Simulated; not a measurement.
# Cl8Tl2PdHg2, PBE: a self-consistent calculation at fixed positions

Program: an electronic-structure code (development build), plane waves with its own PAW datasets. The cell is strained, with displaced atoms. It was generated, and needn't be a real material.

## Input

Lengths are in Å, energies in eV and positions fractional. Keys for the starting density, mixing and convergence are left out.

```yaml
crystal:
  lattice:
    - [5.587288, 3.269039, -0.021789]
    - [5.573245, -3.245332, -0.052855]
    - [3.230777, -0.03576, -9.041392]
  atoms:
    - { symbol: Cl, position: [0.948203, 0.916241, 0.692756] }
    - { symbol: Cl, position: [0.081135, 0.081378, 0.298896] }
    - { symbol: Tl, position: [0.395972, 0.382308, 0.844521] }
    - { symbol: Tl, position: [0.595689, 0.609232, 0.160213] }
    - { symbol: Pd, position: [0.994767, 0.018115, 0.988287] }
    - { symbol: Cl, position: [0.349813, 0.36412, 0.493497] }
    - { symbol: Cl, position: [0.660865, 0.639222, 0.494546] }
    - { symbol: Hg, position: [0.111584, 0.149791, 0.602868] }
    - { symbol: Hg, position: [0.857845, 0.875066, 0.397166] }
    - { symbol: Cl, position: [0.88114, 0.384008, 0.878723] }
    - { symbol: Cl, position: [0.601512, 0.118584, 0.126015] }
    - { symbol: Cl, position: [0.113663, 0.619547, 0.138153] }
    - { symbol: Cl, position: [0.369672, 0.877635, 0.871972] }
kpoints:
  mp_grid: { grid: [3, 3, 2], shift: [0.5, 0.5, 0.0] }
magnetization:
  spin_polarized: false
scf:
  occupations: { method: fermi_dirac }
  lower_state_search: "off"
hamiltonian:
  pseudopotentials: { kind: paw }
  xc: pbe
basis:
  ecutwfc: 420
```

## Result

- Free energy: -66132.0700 eV per cell, -5087.0823 eV per atom (its zero depends on the PAW datasets)
- Energy extrapolated to zero smearing: -66132.0699 eV per cell
- Valence electrons: 140
- k-points at the start of the run: 10
- Spin: not polarised

Electrons near each atom are the smooth valence density's integral over a sphere (radii in Å: Cl 1.28, Tl 1.40, Pd 1.40, Hg 1.40). The spheres may overlap, only waves up to 11 Å⁻¹ are summed, and the values aren't ionic charges.

| Atom | Electrons |
|---|---|
| Cl 1 | 6.43 |
| Cl 2 | 6.26 |
| Tl 3 | 11.13 |
| Tl 4 | 11.13 |
| Pd 5 | 17.64 |
| Cl 6 | 6.20 |
| Cl 7 | 6.25 |
| Hg 8 | 18.76 |
| Hg 9 | 18.66 |
| Cl 10 | 6.39 |
| Cl 11 | 6.22 |
| Cl 12 | 6.21 |
| Cl 13 | 6.31 |

Long-wave Fourier components of the smooth valence density, as its integral over the cell times exp(-iG·r), in electrons:

| h k l | d, Å | Re | Im |
|---|---|---|---|
| 0 0 1 | 9.019 | 0.79 | 0.00 |
| 1 0 0 | 5.551 | 26.4 | 0.93 |
| 0 1 0 | 5.515 | 24.1 | -3.55 |
| 1 1 1 | 5.409 | 31.0 | 0.82 |
| 1 1 0 | 5.242 | 18.5 | -1.56 |
| 0 1 1 | 5.157 | 14.8 | -0.47 |
| 1 0 1 | 5.142 | 10.4 | 1.66 |
| 0 0 2 | 4.510 | 16.8 | 2.73 |
| 1 0 -1 | 4.399 | -27.4 | -4.89 |
| 0 1 -1 | 4.354 | -25.7 | -1.80 |
| 1 1 2 | 4.205 | -16.7 | 0.06 |
| 1 1 -1 | 3.978 | 7.38 | -3.25 |
| 0 1 2 | 3.866 | 3.64 | 0.19 |
| 1 0 2 | 3.841 | 4.04 | 2.19 |

This state isn't known to be the ground state.
